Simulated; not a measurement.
# ScP, PBE: a self-consistent calculation at fixed positions

Program: an electronic-structure code (development build), plane waves with its own PAW datasets. The cell is a known structure type with other elements put in, at an estimated volume. It was generated, and needn't be a real material.

## Input

Lengths are in Å, energies in eV and positions fractional. Keys for the starting density, mixing and convergence are left out.

```yaml
crystal:
  lattice:
    - [0.0, 2.665058, 2.665058]
    - [2.665058, 0.0, 2.665058]
    - [2.665058, 2.665058, 0.0]
  atoms:
    - { symbol: Sc, position: [0.0, 0.0, 0.0] }
    - { symbol: P, position: [0.5, 0.5, 0.5] }
kpoints:
  mp_grid: { grid: [6, 6, 6], shift: [0.0, 0.0, 0.0] }
magnetization:
  spin_polarized: false
scf:
  occupations: { method: fermi_dirac }
  lower_state_search: "off"
hamiltonian:
  pseudopotentials: { kind: paw }
  xc: pbe
basis:
  ecutwfc: 420
```

## Result

- Free energy: -2894.5303 eV per cell, -1447.2652 eV per atom (its zero depends on the PAW datasets)
- Energy extrapolated to zero smearing: -2894.5243 eV per cell
- Valence electrons: 16
- k-points at the start of the run: 16
- Spin: not polarised

Electrons near each atom are the smooth valence density's integral over a sphere (radii in Å: Sc 1.40, P 1.39). The spheres may overlap, only waves up to 11 Å⁻¹ are summed, and the values aren't ionic charges.

| Atom | Electrons |
|---|---|
| Sc 1 | 9.58 |
| P 2 | 4.66 |

Long-wave Fourier components of the smooth valence density, as its integral over the cell times exp(-iG·r), in electrons:

| h k l | d, Å | Re | Im |
|---|---|---|---|
| 1 1 1 | 3.077 | 4.48 | 0.00 |
| 0 0 1 | 3.077 | 4.48 | 0.00 |
| 0 1 0 | 3.077 | 4.48 | 0.00 |
| 1 0 0 | 3.077 | 4.48 | 0.00 |
| 0 1 1 | 2.665 | 6.99 | 0.00 |
| 1 0 1 | 2.665 | 6.99 | 0.00 |
| 1 1 0 | 2.665 | 6.99 | 0.00 |
| 1 1 2 | 1.885 | 3.87 | 0.00 |
| 1 -1 0 | 1.885 | 3.87 | 0.00 |
| 0 1 -1 | 1.885 | 3.87 | 0.00 |
| 1 0 -1 | 1.885 | 3.87 | 0.00 |
| 1 2 1 | 1.885 | 3.87 | 0.00 |
| 2 1 1 | 1.885 | 3.87 | 0.00 |
| 0 2 1 | 1.607 | 2.98 | 0.00 |

This state isn't known to be the ground state.
